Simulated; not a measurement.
# Ba2FeSmO6, r2SCAN +U: a self-consistent calculation at fixed positions

Program: an electronic-structure code (development build), plane waves with its own PAW datasets. The cell is a known structure type with other elements put in, then strained and with its atoms displaced. It was generated, and needn't be a real material.

## Input

Lengths are in Å, energies in eV and positions fractional. Keys for the starting density, mixing and convergence are left out.

```yaml
crystal:
  lattice:
    - [0.012924, 4.095589, 4.14229]
    - [4.158666, -0.013983, 4.169197]
    - [4.142252, 4.106082, 0.00243]
  symmetry: { detect: false, time_reversal: true }
  atoms:
    - { symbol: Ba, position: [0.237347, 0.259202, 0.240929] }
    - { symbol: Ba, position: [0.76046, 0.732824, 0.780945] }
    - { symbol: Fe, position: [0.505298, 0.498511, 0.50676] }
    - { symbol: Sm, position: [0.996005, 0.992983, 0.004981] }
    - { symbol: O, position: [0.755619, 0.280159, 0.266626] }
    - { symbol: O, position: [0.26322, 0.749466, 0.271954] }
    - { symbol: O, position: [0.25987, 0.718585, 0.759463] }
    - { symbol: O, position: [0.731778, 0.250059, 0.758613] }
    - { symbol: O, position: [0.262703, 0.245895, 0.758687] }
    - { symbol: O, position: [0.695294, 0.760904, 0.246483] }
kpoints:
  mp_grid: { grid: [4, 4, 4], shift: [0.0, 0.5, 0.5] }
magnetization:
  spin_polarized: false
scf:
  occupations: { method: fermi_dirac }
hamiltonian:
  pseudopotentials: { kind: paw }
  xc: r2scan
  hubbard:
    projectors: all-electron-ortho-atomic
    sites: [{ species: Sm, l: f, u_eff: 2.05 }]
basis:
  ecutwfc: 500
```

## Result

- Free energy: -28087.1867 eV per cell, -2808.7187 eV per atom (its zero depends on the PAW datasets)
- Energy extrapolated to zero smearing: -28087.0319 eV per cell
- Valence electrons: 88
- k-points at the start of the run: 32
- Spin: not polarised

Electrons near each atom are the smooth valence density's integral over a sphere (radii in Å: Ba 1.40, Fe 1.40, Sm 1.40, O 0.95). The spheres may overlap, only waves up to 11 Å⁻¹ are summed, and the values aren't ionic charges.

| Atom | Electrons |
|---|---|
| Ba 1 | 7.39 |
| Ba 2 | 7.39 |
| Fe 3 | 16.43 |
| Sm 4 | 14.08 |
| O 5 | 5.67 |
| O 6 | 5.65 |
| O 7 | 5.68 |
| O 8 | 5.69 |
| O 9 | 5.65 |
| O 10 | 5.68 |

Eigenvalues of the Hubbard occupation matrices (for one spin):

- Sm 4 4f: 0.04 0.04 0.06 0.11 0.35 0.98 0.99

Long-wave Fourier components of the smooth valence density, as its integral over the cell times exp(-iG·r), in electrons:

| h k l | d, Å | Re | Im |
|---|---|---|---|
| 0 1 0 | 4.797 | -4.20 | 0.34 |
| 1 1 1 | 4.775 | -8.88 | 1.56 |
| 0 0 1 | 4.772 | -0.28 | 0.17 |
| 1 0 0 | 4.756 | -4.18 | 0.40 |
| 1 1 0 | 4.154 | 23.6 | -1.33 |
| 0 1 1 | 4.144 | 23.9 | -0.39 |
| 1 0 1 | 4.108 | 23.5 | 0.25 |
| 1 2 1 | 2.944 | 17.8 | -0.33 |
| 0 1 -1 | 2.930 | 16.8 | 1.74 |
| 1 0 -1 | 2.924 | 17.1 | 0.46 |
| 1 -1 0 | 2.918 | 16.7 | 0.89 |
| 1 1 2 | 2.916 | 17.1 | 2.21 |
| 2 1 1 | 2.912 | 17.6 | -3.58 |
| 1 2 0 | 2.511 | -3.83 | 1.19 |

This state isn't known to be the ground state.
